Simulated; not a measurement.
# Mn4As4Zn2, a composed functional: a self-consistent calculation at fixed positions

Program: an electronic-structure code (development build), plane waves with its own PAW datasets. The cell is strained, with displaced atoms. It was generated, and needn't be a real material.

## Input

Lengths are in Å, energies in eV and positions fractional. Keys for the starting density, mixing and convergence are left out.

```yaml
crystal:
  lattice:
    - [5.888731, 3.743516, 0.032164]
    - [-1.988312, 3.787514, 0.092321]
    - [3.890297, 0.121077, 6.40592]
  atoms:
    - { symbol: Mn, position: [0.462969, 0.192971, 0.377492] }
    - { symbol: Mn, position: [0.97379, 0.692487, 0.371586] }
    - { symbol: Mn, position: [0.020715, 0.312673, 0.625547] }
    - { symbol: Mn, position: [0.521831, 0.853134, 0.628355] }
    - { symbol: As, position: [0.289127, 0.393229, 0.777256] }
    - { symbol: As, position: [0.770376, 0.888131, 0.773001] }
    - { symbol: As, position: [0.210236, 0.108498, 0.237597] }
    - { symbol: As, position: [0.716396, 0.624283, 0.234011] }
    - { symbol: Zn, position: [0.006682, 0.995272, 0.994032] }
    - { symbol: Zn, position: [0.515848, 0.504529, 0.001237] }
kpoints:
  mp_grid: { grid: [3, 5, 3], shift: [0.5, 0.5, 0.5] }
magnetization:
  spin_polarized: false
scf:
  occupations: { method: fermi_dirac }
  lower_state_search: "off"
hamiltonian:
  pseudopotentials: { kind: paw }
  xc: { exchange: { rpbe: 0.63, rpw86: 0.37 }, correlation: pbe }
basis:
  ecutwfc: 420
```

## Result

- Free energy: -41792.3806 eV per cell, -4179.2381 eV per atom (its zero depends on the PAW datasets)
- Energy extrapolated to zero smearing: -41792.0742 eV per cell
- Valence electrons: 144
- k-points at the start of the run: 23
- Spin: not polarised

Electrons near each atom are the smooth valence density's integral over a sphere (radii in Å: Mn 1.40, As 1.40, Zn 1.40). The spheres may overlap, only waves up to 11 Å⁻¹ are summed, and the values aren't ionic charges.

| Atom | Electrons |
|---|---|
| Mn 1 | 14.31 |
| Mn 2 | 14.32 |
| Mn 3 | 14.27 |
| Mn 4 | 14.37 |
| As 5 | 14.09 |
| As 6 | 14.12 |
| As 7 | 14.13 |
| As 8 | 14.11 |
| Zn 9 | 10.97 |
| Zn 10 | 11.01 |

Long-wave Fourier components of the smooth valence density, as its integral over the cell times exp(-iG·r), in electrons:

| h k l | d, Å | Re | Im |
|---|---|---|---|
| 0 0 1 | 6.431 | -10.0 | 0.27 |
| 1 0 1 | 6.134 | -1.14 | -0.90 |
| 1 0 0 | 6.101 | -0.81 | 0.22 |
| 0 1 0 | 4.098 | 3.21 | 0.20 |
| 0 1 -1 | 3.992 | -4.06 | 0.61 |
| 1 1 0 | 3.774 | -29.9 | 0.12 |
| 1 0 2 | 3.660 | 2.24 | 0.39 |
| 1 0 -1 | 3.639 | 0.54 | 2.94 |
| 1 -1 1 | 3.506 | -26.3 | -3.56 |
| 2 0 1 | 3.477 | -23.9 | -3.48 |
| 1 1 1 | 3.317 | 21.0 | -1.89 |
| 0 0 2 | 3.216 | -23.6 | 3.30 |
| 1 1 -1 | 3.196 | 43.4 | -0.10 |
| 1 -1 0 | 3.122 | 38.4 | -1.25 |

This state isn't known to be the ground state.
